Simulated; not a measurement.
# Se10Ge2, r2SCAN: a self-consistent calculation at fixed positions

Program: an electronic-structure code (development build), plane waves with its own PAW datasets. The cell is a known structure type with other elements put in, at an estimated volume, with no exact symmetry. It was generated, and needn't be a real material.

## Input

Lengths are in Å, energies in eV and positions fractional. Keys for the starting density, mixing and convergence are left out.

```yaml
crystal:
  lattice:
    - [3.69234417, 6.47391315, 0.01917354]
    - [-3.49252276, 6.35854604, -0.25236909]
    - [0.29039529, -0.14398258, 7.97663179]
  atoms:
    - { symbol: Se, position: [0.357264, 0.333893, 0.542658] }
    - { symbol: Se, position: [0.682717, 0.647518, 0.031556] }
    - { symbol: Se, position: [0.331961, 0.328771, 0.961109] }
    - { symbol: Se, position: [0.691935, 0.660229, 0.458317] }
    - { symbol: Ge, position: [0.328368, 0.325423, 0.255724] }
    - { symbol: Ge, position: [0.651784, 0.65911, 0.731574] }
    - { symbol: Se, position: [0.147452, 0.160206, 0.244562] }
    - { symbol: Se, position: [0.851356, 0.308431, 0.734632] }
    - { symbol: Se, position: [0.68514, 0.162423, 0.247688] }
    - { symbol: Se, position: [0.847219, 0.826666, 0.747379] }
    - { symbol: Se, position: [0.165543, 0.681951, 0.25079] }
    - { symbol: Se, position: [0.300795, 0.862951, 0.759546] }
kpoints:
  mp_grid: { grid: [3, 3, 3], shift: [0.5, 0.0, 0.0] }
magnetization:
  spin_polarized: false
scf:
  occupations: { method: fermi_dirac }
  lower_state_search: "off"
hamiltonian:
  pseudopotentials: { kind: paw }
  xc: r2scan
basis:
  ecutwfc: 500
```

## Result

- Free energy: -63376.9892 eV per cell, -5281.4158 eV per atom (its zero depends on the PAW datasets)
- Energy extrapolated to zero smearing: -63376.7061 eV per cell
- Valence electrons: 188
- k-points at the start of the run: 14
- Spin: not polarised

Electrons near each atom are the smooth valence density's integral over a sphere (radii in Å: Se 1.40, Ge 1.40). The spheres may overlap, only waves up to 11 Å⁻¹ are summed, and the values aren't ionic charges.

| Atom | Electrons |
|---|---|
| Se 1 | 14.76 |
| Se 2 | 14.68 |
| Se 3 | 14.72 |
| Se 4 | 14.87 |
| Ge 5 | 13.76 |
| Ge 6 | 13.81 |
| Se 7 | 14.87 |
| Se 8 | 14.92 |
| Se 9 | 14.80 |
| Se 10 | 14.76 |
| Se 11 | 14.88 |
| Se 12 | 14.86 |

Long-wave Fourier components of the smooth valence density, as its integral over the cell times exp(-iG·r), in electrons:

| h k l | d, Å | Re | Im |
|---|---|---|---|
| 0 0 1 | 7.956 | -1.81 | 0.59 |
| 1 1 0 | 6.410 | -20.4 | -1.50 |
| 1 0 0 | 6.348 | -17.8 | 0.90 |
| 0 1 0 | 6.168 | -22.7 | -3.12 |
| 1 1 -1 | 5.087 | -30.4 | -1.34 |
| 0 1 -1 | 5.083 | 31.4 | -1.19 |
| 1 0 1 | 5.081 | -27.1 | -5.11 |
| 1 1 1 | 4.901 | 29.4 | -1.52 |
| 1 0 -1 | 4.851 | 28.6 | -3.40 |
| 0 1 1 | 4.690 | -27.7 | 0.24 |
| 0 0 2 | 3.978 | -52.4 | -3.25 |
| 2 1 0 | 3.726 | 44.9 | -7.65 |
| 1 2 0 | 3.617 | 44.7 | -2.33 |
| 1 -1 0 | 3.584 | 45.2 | -8.20 |

This state isn't known to be the ground state.
